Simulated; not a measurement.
# Ag2Sb2La, a composed functional: a self-consistent calculation at fixed positions

Program: an electronic-structure code (development build), plane waves with its own PAW datasets. The cell is a known structure type with other elements put in, then strained and with its atoms displaced. It was generated, and needn't be a real material.

## Input

Lengths are in Å, energies in eV and positions fractional. Keys for the starting density, mixing and convergence are left out.

```yaml
crystal:
  lattice:
    - [0.052028, 4.666443, 0.073891]
    - [4.750768, 0.052028, 0.091788]
    - [2.287705, 2.26771, -5.588683]
  atoms:
    - { symbol: Ag, position: [0.832074, 0.211106, 0.501899] }
    - { symbol: Ag, position: [0.278388, 0.744397, 0.50634] }
    - { symbol: Sb, position: [0.380872, 0.378592, 0.27221] }
    - { symbol: Sb, position: [0.559586, 0.669988, 0.760183] }
    - { symbol: La, position: [0.995044, 0.028639, 0.02157] }
kpoints:
  mp_grid: { grid: [4, 4, 3], shift: [0.0, 0.5, 0.0] }
magnetization:
  spin_polarized: false
scf:
  occupations: { method: gaussian, width: 0.2856 }
  lower_state_search: "off"
hamiltonian:
  pseudopotentials: { kind: paw }
  xc:
    exchange: { pbe: { weight: 1.0, kappa: 0.635, mu: 0.2018 } }
    correlation: pbesol
basis:
  ecutwfc: 420
```

## Result

- Free energy: -34354.1963 eV per cell, -6870.8393 eV per atom (its zero depends on the PAW datasets)
- Energy extrapolated to zero smearing: -34354.1502 eV per cell
- Valence electrons: 79
- k-points at the start of the run: 24
- Spin: not polarised

Electrons near each atom are the smooth valence density's integral over a sphere (radii in Å: Ag 1.40, Sb 1.40, La 1.40). The spheres may overlap, only waves up to 11 Å⁻¹ are summed, and the values aren't ionic charges.

| Atom | Electrons |
|---|---|
| Ag 1 | 18.26 |
| Ag 2 | 18.34 |
| Sb 3 | 13.32 |
| Sb 4 | 13.35 |
| La 5 | 8.13 |

Long-wave Fourier components of the smooth valence density, as its integral over the cell times exp(-iG·r), in electrons:

| h k l | d, Å | Re | Im |
|---|---|---|---|
| 0 0 1 | 5.666 | -26.6 | -0.08 |
| 0 1 0 | 4.440 | -4.19 | 1.42 |
| 1 0 0 | 4.361 | -7.65 | -5.14 |
| 0 1 1 | 4.319 | -14.5 | 1.97 |
| 1 0 1 | 4.266 | -9.37 | 0.09 |
| 1 1 1 | 3.363 | -2.72 | 3.67 |
| 1 -1 0 | 3.292 | -1.54 | 19.1 |
| 0 1 -1 | 3.013 | 16.3 | -1.28 |
| 1 0 -1 | 2.981 | 9.04 | 4.91 |
| 1 1 0 | 2.958 | 29.9 | -5.69 |
| 0 1 2 | 2.901 | 17.3 | -5.32 |
| 1 0 2 | 2.891 | 22.0 | -2.51 |
| 1 -1 1 | 2.853 | 17.7 | -12.8 |
| 1 -1 -1 | 2.841 | 28.8 | -6.92 |

This state isn't known to be the ground state.
